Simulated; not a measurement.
# Se4Al2HgGe4Fe4, PBE: a self-consistent calculation at fixed positions

Program: an electronic-structure code (development build), plane waves with its own PAW datasets. The cell is a stack of two films. It was generated, and needn't be a real material.

## Input

Lengths are in Å, energies in eV and positions fractional. Keys for the starting density, mixing and convergence are left out.

```yaml
crystal:
  lattice:
    - [6.86044, -0.087378, -0.066469]
    - [-2.897886, -5.595933, 0.006551]
    - [-0.085651, 0.034933, 8.552997]
  atoms:
    - { symbol: Se, position: [0.728517, 0.759589, 0.176477] }
    - { symbol: Se, position: [0.317444, 0.998739, 0.335071] }
    - { symbol: Se, position: [0.930131, 0.305107, 0.44756] }
    - { symbol: Se, position: [0.072764, 0.408671, 0.038208] }
    - { symbol: Al, position: [0.231372, 0.233886, 0.523064] }
    - { symbol: Al, position: [0.627995, 0.938466, 0.3939] }
    - { symbol: Hg, position: [0.391311, 0.312105, 0.105002] }
    - { symbol: Ge, position: [0.086186, 0.316578, 0.839245] }
    - { symbol: Ge, position: [0.894124, 0.624646, 0.852612] }
    - { symbol: Ge, position: [0.772778, 0.901217, 0.643515] }
    - { symbol: Ge, position: [0.385048, 0.817945, 0.856782] }
    - { symbol: Fe, position: [0.488151, 0.510409, 0.754728] }
    - { symbol: Fe, position: [0.705931, 0.227182, 0.745204] }
    - { symbol: Fe, position: [0.789221, 0.910161, 0.937145] }
    - { symbol: Fe, position: [0.204396, 0.998901, 0.753423] }
kpoints:
  mp_grid: { grid: [3, 3, 2], shift: [0.5, 0.0, 0.5] }
magnetization:
  spin_polarized: false
scf:
  occupations: { method: fermi_dirac }
  lower_state_search: "off"
hamiltonian:
  pseudopotentials: { kind: paw }
  xc: pbe
basis:
  ecutwfc: 420
```

## Result

- Free energy: -71858.2809 eV per cell, -4790.5521 eV per atom (its zero depends on the PAW datasets)
- Energy extrapolated to zero smearing: -71857.9799 eV per cell
- Valence electrons: 210
- k-points at the start of the run: 9
- Spin: not polarised

Electrons near each atom are the smooth valence density's integral over a sphere (radii in Å: Se 1.40, Al 1.40, Hg 1.40, Ge 1.40, Fe 1.40). The spheres may overlap, only waves up to 11 Å⁻¹ are summed, and the values aren't ionic charges.

| Atom | Electrons |
|---|---|
| Se 1 | 15.12 |
| Se 2 | 15.07 |
| Se 3 | 15.05 |
| Se 4 | 15.85 |
| Al 5 | 2.16 |
| Al 6 | 2.29 |
| Hg 7 | 18.57 |
| Ge 8 | 14.17 |
| Ge 9 | 13.01 |
| Ge 10 | 13.05 |
| Ge 11 | 12.99 |
| Fe 12 | 15.50 |
| Fe 13 | 15.49 |
| Fe 14 | 15.85 |
| Fe 15 | 15.69 |

Long-wave Fourier components of the smooth valence density, as its integral over the cell times exp(-iG·r), in electrons:

| h k l | d, Å | Re | Im |
|---|---|---|---|
| 0 0 1 | 8.552 | 39.2 | 46.4 |
| 1 0 0 | 6.131 | 5.42 | 7.82 |
| 0 1 0 | 5.632 | 9.31 | -13.4 |
| 1 -1 0 | 5.577 | 18.6 | 15.4 |
| 1 0 -1 | 5.033 | 11.6 | -12.0 |
| 1 0 1 | 4.934 | -11.4 | 0.20 |
| 0 1 -1 | 4.720 | -15.3 | 6.97 |
| 1 -1 -1 | 4.697 | 27.4 | 12.6 |
| 0 1 1 | 4.687 | -22.8 | 10.8 |
| 1 -1 1 | 4.647 | 11.8 | 3.28 |
| 0 0 2 | 4.276 | -31.0 | 19.9 |
| 1 0 -2 | 3.542 | 16.1 | -13.7 |
| 1 0 2 | 3.473 | 40.0 | 21.0 |
| 1 1 0 | 3.448 | -30.0 | -11.8 |

This state isn't known to be the ground state.
